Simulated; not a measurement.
# Bi4S4Br4, r2SCAN: a self-consistent calculation at fixed positions

Program: an electronic-structure code (development build), plane waves with its own PAW datasets. The cell is a crystal's, with a point defect. It was generated, and needn't be a real material.

## Input

Lengths are in Å, energies in eV and positions fractional. Keys for the starting density, mixing and convergence are left out.

```yaml
crystal:
  lattice:
    - [8.02829, -0.028896, 0.144502]
    - [-0.03495, 9.955339, -0.209704]
    - [0.072251, -0.086692, 3.894761]
  atoms:
    - { symbol: Bi, position: [0.124809, 0.143791, 0.309162] }
    - { symbol: Bi, position: [0.865833, 0.860462, 0.781823] }
    - { symbol: Bi, position: [0.661918, 0.366542, 0.264736] }
    - { symbol: Bi, position: [0.342293, 0.627164, 0.718536] }
    - { symbol: S, position: [0.846761, 0.026641, 0.25161] }
    - { symbol: S, position: [0.170413, 0.954068, 0.672293] }
    - { symbol: Br, position: [0.290759, 0.478335, 0.296145] }
    - { symbol: S, position: [0.704659, 0.541481, 0.695581] }
    - { symbol: Br, position: [0.49157, 0.824007, 0.211902] }
    - { symbol: Br, position: [0.53148, 0.163165, 0.727434] }
    - { symbol: S, position: [0.005554, 0.68756, 0.284207] }
    - { symbol: Br, position: [0.024622, 0.323026, 0.784897] }
kpoints:
  mp_grid: { grid: [3, 2, 5], shift: [0.0, 0.0, 0.0] }
magnetization:
  spin_polarized: false
scf:
  occupations: { method: fermi_dirac, width: 0.0752 }
  lower_state_search: "off"
hamiltonian:
  pseudopotentials: { kind: paw }
  xc: r2scan
basis:
  ecutwfc: 500
```

## Result

- Free energy: -64439.6077 eV per cell, -5369.9673 eV per atom (its zero depends on the PAW datasets)
- Energy extrapolated to zero smearing: -64439.6031 eV per cell
- Valence electrons: 112
- k-points at the start of the run: 16
- Spin: not polarised

Electrons near each atom are the smooth valence density's integral over a sphere (radii in Å: Bi 1.40, S 1.32, Br 1.40). The spheres may overlap, only waves up to 11 Å⁻¹ are summed, and the values aren't ionic charges.

| Atom | Electrons |
|---|---|
| Bi 1 | 12.83 |
| Bi 2 | 12.76 |
| Bi 3 | 12.67 |
| Bi 4 | 12.87 |
| S 5 | 5.49 |
| S 6 | 5.36 |
| Br 7 | 6.49 |
| S 8 | 5.30 |
| Br 9 | 6.07 |
| Br 10 | 6.07 |
| S 11 | 5.18 |
| Br 12 | 6.20 |

Long-wave Fourier components of the smooth valence density, as its integral over the cell times exp(-iG·r), in electrons:

| h k l | d, Å | Re | Im |
|---|---|---|---|
| 0 1 0 | 9.948 | -1.00 | 0.35 |
| 1 0 0 | 8.024 | 5.86 | -0.57 |
| 1 -1 0 | 6.264 | 16.0 | 3.29 |
| 1 1 0 | 6.228 | 19.6 | 0.92 |
| 0 2 0 | 4.974 | -1.30 | 0.46 |
| 1 -2 0 | 4.239 | 23.4 | -2.18 |
| 1 2 0 | 4.216 | -25.8 | 0.68 |
| 2 0 0 | 4.012 | -3.61 | -2.38 |
| 0 0 1 | 3.890 | -8.06 | -0.09 |
| 2 -1 0 | 3.728 | 36.2 | 0.89 |
| 2 1 0 | 3.713 | -19.1 | -0.49 |
| 0 1 -1 | 3.677 | 18.6 | 2.45 |
| 0 1 1 | 3.571 | -15.1 | 2.77 |
| 1 0 1 | 3.551 | 0.70 | 5.05 |

This state isn't known to be the ground state.
